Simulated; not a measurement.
# Ba2O9Nb5, a composed functional: a self-consistent calculation at fixed positions

Program: an electronic-structure code (development build), plane waves with its own PAW datasets. The cell is strained, with displaced atoms. It was generated, and needn't be a real material.

## Input

Lengths are in Å, energies in eV and positions fractional. Keys for the starting density, mixing and convergence are left out.

```yaml
crystal:
  lattice:
    - [4.22213, 0.025225, -0.020141]
    - [0.025225, 4.088912, 0.004885]
    - [-0.059037, 0.014319, 12.081682]
  atoms:
    - { symbol: Ba, position: [0.001513, 0.998088, 0.166995] }
    - { symbol: Ba, position: [0.995792, 0.005153, 0.832117] }
    - { symbol: O, position: [0.491455, 0.491588, 0.160451] }
    - { symbol: O, position: [0.519981, 0.489939, 0.839538] }
    - { symbol: O, position: [0.99742, 0.999136, 0.498996] }
    - { symbol: Nb, position: [0.996844, 0.490561, 0.500675] }
    - { symbol: Nb, position: [0.495744, 0.000301, 0.502151] }
    - { symbol: O, position: [0.506677, 0.998031, 0.999799] }
    - { symbol: O, position: [0.000439, 0.499995, 0.999059] }
    - { symbol: Nb, position: [0.489219, 0.493117, 0.99634] }
    - { symbol: O, position: [0.501284, 0.008417, 0.330674] }
    - { symbol: O, position: [0.991947, 0.498259, 0.343123] }
    - { symbol: O, position: [0.488555, 0.986851, 0.659142] }
    - { symbol: O, position: [9.5e-05, 0.50971, 0.665703] }
    - { symbol: Nb, position: [0.5107, 0.488002, 0.335658] }
    - { symbol: Nb, position: [0.492386, 0.505292, 0.665617] }
kpoints:
  mp_grid: { grid: [4, 5, 2], shift: [0.5, 0.0, 0.5] }
magnetization:
  spin_polarized: false
scf:
  occupations: { method: gaussian, width: 0.1963 }
  lower_state_search: "off"
hamiltonian:
  pseudopotentials: { kind: paw }
  xc: { exchange: r2scan, correlation: pbesol }
basis:
  ecutwfc: 500
```

## Result

- Free energy: -39953.2371 eV per cell, -2497.0773 eV per atom (its zero depends on the PAW datasets)
- Energy extrapolated to zero smearing: -39953.2177 eV per cell
- Valence electrons: 139
- k-points at the start of the run: 20
- Spin: not polarised

Electrons near each atom are the smooth valence density's integral over a sphere (radii in Å: Ba 1.40, O 0.95, Nb 1.40). The spheres may overlap, only waves up to 11 Å⁻¹ are summed, and the values aren't ionic charges.

| Atom | Electrons |
|---|---|
| Ba 1 | 7.38 |
| Ba 2 | 7.39 |
| O 3 | 5.79 |
| O 4 | 5.84 |
| O 5 | 5.91 |
| Nb 6 | 12.18 |
| Nb 7 | 12.05 |
| O 8 | 5.79 |
| O 9 | 5.76 |
| Nb 10 | 11.92 |
| O 11 | 5.87 |
| O 12 | 5.90 |
| O 13 | 5.94 |
| O 14 | 5.86 |
| Nb 15 | 11.80 |
| Nb 16 | 11.83 |

Long-wave Fourier components of the smooth valence density, as the integral over the cell of the density times exp(-iG·r), in electrons:

| h k l | d, Å | Re | Im |
|---|---|---|---|
| 0 0 1 | 12.081 | -16.0 | 0.55 |
| 0 0 2 | 6.041 | 16.5 | 0.20 |
| 1 0 0 | 4.222 | -21.5 | 0.20 |
| 0 1 0 | 4.089 | -21.3 | -1.53 |
| 0 0 3 | 4.027 | 13.1 | 0.92 |
| 1 0 -1 | 3.998 | -5.50 | -0.28 |
| 1 0 1 | 3.974 | -4.51 | -0.13 |
| 0 1 1 | 3.876 | -6.23 | -0.75 |
| 0 1 -1 | 3.870 | -3.31 | 0.37 |
| 1 0 -2 | 3.476 | 6.73 | -0.93 |
| 1 0 2 | 3.445 | 2.16 | -0.13 |
| 0 1 2 | 3.390 | 5.71 | -1.49 |
| 0 1 -2 | 3.382 | 2.05 | 0.57 |
| 0 0 4 | 3.020 | 7.42 | 0.47 |

This state isn't known to be the ground state.
